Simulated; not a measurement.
# Ge2Lu2Au2, PBE: a self-consistent calculation at fixed positions

Program: an electronic-structure code (development build), plane waves with its own PAW datasets. The cell matches entry 1510166 of the Crystallography Open Database, at 0.984 times its volume per atom.

## Input

Lengths are in Å, energies in eV and positions fractional. Keys for the starting density, mixing and convergence are left out.

```yaml
crystal:
  lattice:
    - [4.354626, 0.0, 0.0]
    - [-2.177313, 3.771221, 0.0]
    - [0.0, 0.0, 7.076628]
  atoms:
    - { symbol: Ge, position: [0.3333, 0.6667, 0.2886] }
    - { symbol: Ge, position: [0.6666, 0.3333, 0.7886] }
    - { symbol: Lu, position: [0.0, 0.0, 0.9941] }
    - { symbol: Lu, position: [0.0, 0.0, 0.4941] }
    - { symbol: Au, position: [0.3333, 0.6667, 0.7] }
    - { symbol: Au, position: [0.6666, 0.3333, 0.2] }
kpoints:
  mp_grid: { grid: [5, 5, 3], shift: [0.0, 0.0, 0.0] }
magnetization:
  spin_polarized: false
scf:
  occupations: { method: fermi_dirac }
  lower_state_search: "off"
hamiltonian:
  pseudopotentials: { kind: paw }
  xc: pbe
basis:
  ecutwfc: 420
```

## Result

- Free energy: -64357.8607 eV per cell, -10726.3101 eV per atom (its zero depends on the PAW datasets)
- Energy extrapolated to zero smearing: -64357.8405 eV per cell
- Valence electrons: 116
- k-points at the start of the run: 24
- Spin: not polarised

Electrons near each atom are the smooth valence density's integral over a sphere (radii in Å: Ge 1.40, Lu 1.40, Au 1.40). The spheres may overlap, only waves up to 11 Å⁻¹ are summed, and the values aren't ionic charges.

| Atom | Electrons |
|---|---|
| Ge 1 | 13.20 |
| Ge 2 | 13.20 |
| Lu 3 | 22.92 |
| Lu 4 | 22.92 |
| Au 5 | 18.06 |
| Au 6 | 18.06 |

Long-wave Fourier components of the smooth valence density, as its integral over the cell times exp(-iG·r), in electrons:

| h k l | d, Å | Re | Im |
|---|---|---|---|
| 0 1 0 | 3.771 | 13.8 | 0.00 |
| 1 0 0 | 3.771 | 13.8 | -0.01 |
| 1 -1 0 | 3.771 | 13.8 | -0.01 |
| 0 0 2 | 3.538 | -2.82 | -2.98 |
| 0 1 1 | 3.328 | -3.75 | -11.1 |
| 0 1 -1 | 3.328 | 3.75 | -11.1 |
| 1 0 1 | 3.328 | 3.75 | 11.1 |
| 1 0 -1 | 3.328 | -3.75 | 11.1 |
| 1 -1 1 | 3.328 | -3.75 | -11.1 |
| 1 -1 -1 | 3.328 | 3.75 | -11.1 |
| 0 1 2 | 2.580 | 46.9 | 4.05 |
| 0 1 -2 | 2.580 | 46.9 | -4.05 |
| 1 0 2 | 2.580 | 46.9 | 4.05 |
| 1 0 -2 | 2.580 | 46.9 | -4.04 |

This state isn't known to be the ground state.
